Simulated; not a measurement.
# TeO2Tb2, PBEsol with spin-orbit coupling: a self-consistent calculation at fixed positions

Program: an electronic-structure code (development build), plane waves with its own PAW datasets. The cell is a known structure type with other elements put in, at an estimated volume. It was generated, and needn't be a real material.

## Input

Lengths are in Å, energies in eV and positions fractional. Keys for the starting density, mixing and convergence are left out.

```yaml
crystal:
  lattice:
    - [0.0, 3.991373, 0.0]
    - [3.991373, 0.0, 0.0]
    - [1.995687, 1.995687, -6.308941]
  atoms:
    - { symbol: Te, position: [0.0, 0.0, 0.0] }
    - { symbol: O, position: [0.25, 0.75, 0.5] }
    - { symbol: O, position: [0.75, 0.25, 0.5] }
    - { symbol: Tb, position: [0.33839, 0.33839, 0.32322], spin: 6, spin_axis: [0.0, 1.0, 0.0] }
    - { symbol: Tb, position: [0.66161, 0.66161, 0.67678], spin: 6, spin_axis: [0.0, 1.0, 0.0] }
kpoints:
  mp_grid: { grid: [5, 5, 3], shift: [0.0, 0.0, 0.5] }
magnetization:
  noncollinear: true
  spin_orbit: true
scf:
  occupations: { method: cold, width: 0.0569 }
hamiltonian:
  pseudopotentials: { kind: paw_fr }
  xc: pbesol
basis:
  ecutwfc: 420
```

## Result

- Free energy: -27731.3293 eV per cell, -5546.2659 eV per atom (its zero depends on the PAW datasets)
- Energy extrapolated to zero smearing: -27731.3281 eV per cell
- Valence electrons: 66
- k-points at the start of the run: 38
- Spin: spinor wavefunctions
- Total spin moment of the cell: about (-8.4, 8.4, 0.0) μB

Electrons near each atom are the smooth valence density's integral over a sphere (radii in Å: Te 1.40, O 0.95, Tb 1.40). The spheres may overlap, only waves up to 11 Å⁻¹ are summed, and the values aren't ionic charges. The spin moments are the program's own, under a smooth weight round each atom that overlaps its neighbours', so an atom can show some of a neighbour's spin and they needn't add up to the total.

| Atom | Electrons | Spin moment (x, y, z), μB |
|---|---|---|
| Te 1 | 14.17 | -0.03, 0.03, 0.00 |
| O 2 | 5.69 | -0.15, 0.15, 0.00 |
| O 3 | 5.69 | -0.15, 0.15, 0.00 |
| Tb 4 | 16.79 | -3.96, 3.98, 0.00 |
| Tb 5 | 16.79 | -3.96, 3.98, 0.00 |

Long-wave Fourier components of the smooth valence density, as its integral over the cell times exp(-iG·r), in electrons:

| h k l | d, Å | Re | Im |
|---|---|---|---|
| 0 0 1 | 6.309 | -12.0 | 0.00 |
| 0 1 0 | 3.805 | -2.84 | 0.00 |
| 0 1 1 | 3.805 | -2.84 | 0.00 |
| 1 0 0 | 3.805 | -2.84 | 0.00 |
| 1 0 1 | 3.805 | -2.84 | 0.00 |
| 0 0 2 | 3.155 | 4.70 | 0.00 |
| 0 1 2 | 2.895 | 31.5 | 0.00 |
| 0 1 -1 | 2.895 | 31.5 | 0.00 |
| 1 0 2 | 2.895 | 31.5 | 0.00 |
| 1 0 -1 | 2.895 | 31.5 | 0.00 |
| 1 1 1 | 2.822 | 22.1 | 0.00 |
| 1 -1 0 | 2.822 | 22.1 | 0.00 |
| 1 1 0 | 2.576 | 7.14 | 0.00 |
| 1 1 2 | 2.576 | 7.14 | 0.00 |

This state isn't known to be the ground state. An open f shell has many self-consistent states, and a run often ends in a higher one.
